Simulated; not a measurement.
# N4Sr2Ru, BLYP: a self-consistent calculation at fixed positions

Program: an electronic-structure code (development build), plane waves with its own PAW datasets. The cell is a known structure type with other elements put in, at an estimated volume. It was generated, and needn't be a real material.

## Input

Lengths are in Å, energies in eV and positions fractional. Keys for the starting density, mixing and convergence are left out.

```yaml
crystal:
  lattice:
    - [0.0, 3.89591547, 0.0]
    - [3.89591547, 0.0, 0.0]
    - [1.94795774, 1.94795774, -6.3887615]
  atoms:
    - { symbol: "N", position: [0.0, 0.5, 0.0] }
    - { symbol: "N", position: [0.5, 0.0, 0.0] }
    - { symbol: Sr, position: [0.3538, 0.3538, 0.2924] }
    - { symbol: Sr, position: [0.6462, 0.6462, 0.7076] }
    - { symbol: Ru, position: [0.0, 0.0, 0.0] }
    - { symbol: "N", position: [0.1625, 0.1625, 0.675] }
    - { symbol: "N", position: [0.8375, 0.8375, 0.325] }
kpoints:
  mp_grid: { grid: [5, 5, 3], shift: [0.5, 0.5, 0.5] }
magnetization:
  spin_polarized: false
scf:
  occupations: { method: fermi_dirac }
  lower_state_search: "off"
hamiltonian:
  pseudopotentials: { kind: paw }
  xc: blyp
basis:
  ecutwfc: 420
```

## Result

- Free energy: -14547.1694 eV per cell, -2078.1671 eV per atom (its zero depends on the PAW datasets)
- Energy extrapolated to zero smearing: -14547.0814 eV per cell
- Valence electrons: 56
- k-points at the start of the run: 24
- Spin: not polarised

Electrons near each atom are the smooth valence density's integral over a sphere (radii in Å: N 1.02, Sr 1.40, Ru 1.40). The spheres may overlap, only waves up to 11 Å⁻¹ are summed, and the values aren't ionic charges.

| Atom | Electrons |
|---|---|
| N 1 | 4.92 |
| N 2 | 4.92 |
| Sr 3 | 8.18 |
| Sr 4 | 8.18 |
| Ru 5 | 15.95 |
| N 6 | 4.69 |
| N 7 | 4.69 |

Long-wave Fourier components of the smooth valence density, as its integral over the cell times exp(-iG·r), in electrons:

| h k l | d, Å | Re | Im |
|---|---|---|---|
| 0 0 1 | 6.389 | 14.7 | 0.00 |
| 0 1 0 | 3.727 | 8.18 | 0.00 |
| 1 0 0 | 3.727 | 8.18 | 0.00 |
| 0 1 1 | 3.727 | 8.18 | 0.00 |
| 1 0 1 | 3.727 | 8.18 | 0.00 |
| 0 0 2 | 3.194 | 4.22 | 0.00 |
| 0 1 2 | 2.875 | 10.6 | 0.00 |
| 0 1 -1 | 2.875 | 10.6 | 0.00 |
| 1 0 2 | 2.875 | 10.6 | 0.00 |
| 1 0 -1 | 2.875 | 10.6 | 0.00 |
| 1 -1 0 | 2.755 | 17.2 | 0.00 |
| 1 1 1 | 2.755 | 17.2 | 0.00 |
| 1 1 0 | 2.530 | -2.52 | 0.00 |
| 1 1 2 | 2.530 | -2.52 | 0.00 |

This state isn't known to be the ground state.
